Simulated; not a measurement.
# H2O4In2, HSE06: a self-consistent calculation at fixed positions

Program: an electronic-structure code (development build), plane waves with its own PAW datasets. The cell is strained, with displaced atoms. It was generated, and needn't be a real material.

## Input

Lengths are in Å, energies in eV and positions fractional. Keys for the starting density, mixing and convergence are left out.

```yaml
crystal:
  lattice:
    - [5.304374, -0.026861, -0.0211]
    - [-0.023287, 4.618645, 0.025143]
    - [-0.013117, 0.01803, 3.285176]
  atoms:
    - { symbol: H, position: [0.512363, 0.197735, 0.994107] }
    - { symbol: H, position: [0.019403, 0.795128, 0.50169] }
    - { symbol: O, position: [0.650964, 0.005613, 0.012229] }
    - { symbol: O, position: [0.131586, 0.983281, 0.524777] }
    - { symbol: O, position: [0.353046, 0.501672, 0.021348] }
    - { symbol: O, position: [0.852891, 0.523999, 0.508835] }
    - { symbol: In, position: [0.999063, 0.276492, 0.00216] }
    - { symbol: In, position: [0.503039, 0.736114, 0.497062] }
kpoints:
  mp_grid: { grid: [2, 3, 4], shift: [0, 0, 0] }
magnetization:
  spin_polarized: false
scf:
  occupations: { method: gaussian, width: 0.0212 }
hamiltonian:
  pseudopotentials: { kind: paw }
  xc: hse06
basis:
  ecutwfc: 420
```

## Result

The hybrid ran on the mesh above. Its free energy and density were then corrected to a 4×4×6 mesh, by adding the change that a PBE run showed between the two meshes.

- Free energy: -13504.9148 eV per cell, -1688.1144 eV per atom (its zero depends on the PAW datasets)
- Valence electrons: 52
- k-points at the start of the run: 14
- Spin: not polarised

Electrons near each atom are the smooth valence density's integral over a sphere (radii in Å: H 0.66, O 0.95, In 1.40). The spheres may overlap, only waves up to 11 Å⁻¹ are summed, and the values aren't ionic charges.

| Atom | Electrons |
|---|---|
| H 1 | 0.70 |
| H 2 | 0.90 |
| O 3 | 5.79 |
| O 4 | 5.84 |
| O 5 | 5.75 |
| O 6 | 5.76 |
| In 7 | 11.56 |
| In 8 | 11.65 |

Long-wave Fourier components of the smooth valence density, as the integral over the cell of the density times exp(-iG·r), in electrons:

| h k l | d, Å | Re | Im |
|---|---|---|---|
| 1 0 0 | 5.304 | 0.54 | 0.66 |
| 0 1 0 | 4.618 | -2.13 | 1.38 |
| 1 -1 0 | 3.500 | -0.20 | 15.1 |
| 1 1 0 | 3.466 | -0.17 | -14.3 |
| 0 0 1 | 3.285 | -0.02 | -0.23 |
| 1 0 -1 | 2.803 | 2.51 | -1.46 |
| 1 0 1 | 2.783 | 2.69 | 0.88 |
| 0 1 1 | 2.691 | -0.59 | -14.9 |
| 0 1 -1 | 2.663 | -0.40 | -16.1 |
| 2 0 0 | 2.652 | 10.4 | -0.41 |
| 1 -1 -1 | 2.412 | -3.94 | 12.3 |
| 1 1 1 | 2.388 | -0.56 | 11.4 |
| 1 1 -1 | 2.381 | -2.48 | 11.1 |
| 1 -1 1 | 2.380 | -0.91 | 12.3 |

This state isn't known to be the ground state.
